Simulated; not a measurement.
# BaGaSn, PBE: a self-consistent calculation at fixed positions

Program: an electronic-structure code (development build), plane waves with its own PAW datasets. The cell is a crystal's, with a point defect. It was generated, and needn't be a real material.

## Input

Lengths are in Å, energies in eV and positions fractional. Keys for the starting density, mixing and convergence are left out.

```yaml
crystal:
  lattice:
    - [4.615285, -0.051993, 0.093801]
    - [-2.352669, 3.905565, -0.05335]
    - [0.109006, -0.008654, 5.453223]
  atoms:
    - { symbol: Ba, position: [0.000964, 0.994492, 0.987515] }
    - { symbol: Ga, position: [0.667459, 0.327085, 0.561231] }
    - { symbol: Sn, position: [0.328156, 0.65734, 0.42181] }
kpoints:
  mp_grid: { grid: [5, 5, 4], shift: [0.5, 0.0, 0.5] }
magnetization:
  spin_polarized: false
scf:
  occupations: { method: fermi_dirac }
  lower_state_search: "off"
hamiltonian:
  pseudopotentials: { kind: paw }
  xc: pbe
basis:
  ecutwfc: 420
```

## Result

- Free energy: -15758.4042 eV per cell, -5252.8014 eV per atom (its zero depends on the PAW datasets)
- Energy extrapolated to zero smearing: -15758.3747 eV per cell
- Valence electrons: 37
- k-points at the start of the run: 50
- Spin: not polarised

Electrons near each atom are the smooth valence density's integral over a sphere (radii in Å: Ba 1.40, Ga 1.40, Sn 1.40). The spheres may overlap, only waves up to 11 Å⁻¹ are summed, and the values aren't ionic charges.

| Atom | Electrons |
|---|---|
| Ba 1 | 7.35 |
| Ga 2 | 11.97 |
| Sn 3 | 12.32 |

Long-wave Fourier components of the smooth valence density, as the integral over the cell of the density times exp(-iG·r), in electrons:

| h k l | d, Å | Re | Im |
|---|---|---|---|
| 0 0 1 | 5.450 | -14.0 | -0.65 |
| 1 -1 0 | 4.004 | -5.26 | -0.13 |
| 1 0 0 | 3.925 | -4.80 | 0.16 |
| 0 1 0 | 3.879 | -5.27 | -0.67 |
| 1 -1 1 | 3.284 | 19.1 | 0.84 |
| 1 0 1 | 3.236 | 5.09 | -0.40 |
| 1 -1 -1 | 3.172 | 5.41 | 0.21 |
| 0 1 -1 | 3.164 | 5.39 | 0.64 |
| 0 1 1 | 3.156 | 18.3 | 2.38 |
| 1 0 -1 | 3.136 | 18.0 | -1.37 |
| 0 0 2 | 2.725 | 12.9 | 0.63 |
| 2 -1 0 | 2.306 | 15.6 | -0.42 |
| 1 -1 2 | 2.292 | -11.8 | -0.99 |
| 1 -2 0 | 2.278 | 15.3 | -1.28 |

This state isn't known to be the ground state.
